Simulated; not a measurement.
# HoBaFe2O5, PBE: a self-consistent calculation at fixed positions

Program: an electronic-structure code (development build), plane waves with its own PAW datasets. The cell is strained, with displaced atoms. It was generated, and needn't be a real material.

## Input

Lengths are in Å, energies in eV and positions fractional. Keys for the starting density, mixing and convergence are left out.

```yaml
crystal:
  lattice:
    - [3.889263, -0.161533, -0.069975]
    - [-0.161344, 3.909262, 0.047312]
    - [-0.134804, 0.09125, 7.462862]
  atoms:
    - { symbol: Ho, position: [0.971927, 0.007315, 0.511613] }
    - { symbol: Ba, position: [0.947655, 0.994235, 0.996491] }
    - { symbol: Fe, position: [0.474367, 0.491528, 0.278634] }
    - { symbol: Fe, position: [0.466655, 0.51246, 0.728037] }
    - { symbol: O, position: [0.46002, 0.458845, 0.99281] }
    - { symbol: O, position: [0.498572, 0.027535, 0.335589] }
    - { symbol: O, position: [0.506887, 0.991012, 0.677494] }
    - { symbol: O, position: [0.034177, 0.504072, 0.319217] }
    - { symbol: O, position: [0.011246, 0.512829, 0.680721] }
kpoints:
  mp_grid: { grid: [5, 5, 3], shift: [0.0, 0.5, 0.0] }
magnetization:
  spin_polarized: true
scf:
  occupations: { method: fermi_dirac }
hamiltonian:
  pseudopotentials: { kind: paw }
  xc: pbe
basis:
  ecutwfc: 420
```

## Result

- Free energy: -29072.5996 eV per cell, -3230.2888 eV per atom (its zero depends on the PAW datasets)
- Energy extrapolated to zero smearing: -29072.4926 eV per cell
- Valence electrons: 93
- k-points at the start of the run: 38
- Spin: collinear
- Total spin moment of the cell: about 4.1 μB

Electrons near each atom are the smooth valence density's integral over a sphere (radii in Å: Ho 1.40, Ba 1.40, Fe 1.40, O 0.95). The spheres may overlap, only waves up to 11 Å⁻¹ are summed, and the values aren't ionic charges. The spin moments are the program's own, from other spheres that don't overlap.

| Atom | Electrons | Spin moment, μB |
|---|---|---|
| Ho 1 | 19.07 | 3.75 |
| Ba 2 | 7.42 | 0.00 |
| Fe 3 | 16.28 | -2.66 |
| Fe 4 | 16.31 | 2.82 |
| O 5 | 5.65 | 0.05 |
| O 6 | 5.71 | -0.11 |
| O 7 | 5.74 | 0.15 |
| O 8 | 5.73 | -0.14 |
| O 9 | 5.75 | 0.15 |

Long-wave Fourier components of the smooth valence density, as its integral over the cell times exp(-iG·r), in electrons:

| h k l | d, Å | Re | Im |
|---|---|---|---|
| 0 0 1 | 7.458 | -20.3 | 2.16 |
| 0 1 0 | 3.898 | -9.73 | -1.59 |
| 1 0 0 | 3.877 | -9.95 | -2.85 |
| 0 0 2 | 3.729 | -10.7 | -0.12 |
| 1 0 -1 | 3.490 | -10.3 | -2.04 |
| 0 1 1 | 3.487 | -14.5 | 0.82 |
| 0 1 -1 | 3.424 | -9.08 | -1.50 |
| 1 0 1 | 3.393 | -11.2 | -0.33 |
| 1 -1 0 | 2.869 | 24.3 | 8.54 |
| 1 0 -2 | 2.735 | 29.1 | 9.89 |
| 0 1 2 | 2.725 | 33.7 | -4.52 |
| 1 -1 -1 | 2.716 | 1.26 | -3.25 |
| 0 1 -2 | 2.665 | 30.3 | 0.70 |
| 1 1 0 | 2.643 | 22.5 | 10.4 |

This state isn't known to be the ground state. An open f shell has many self-consistent states, and a run often ends in a higher one.
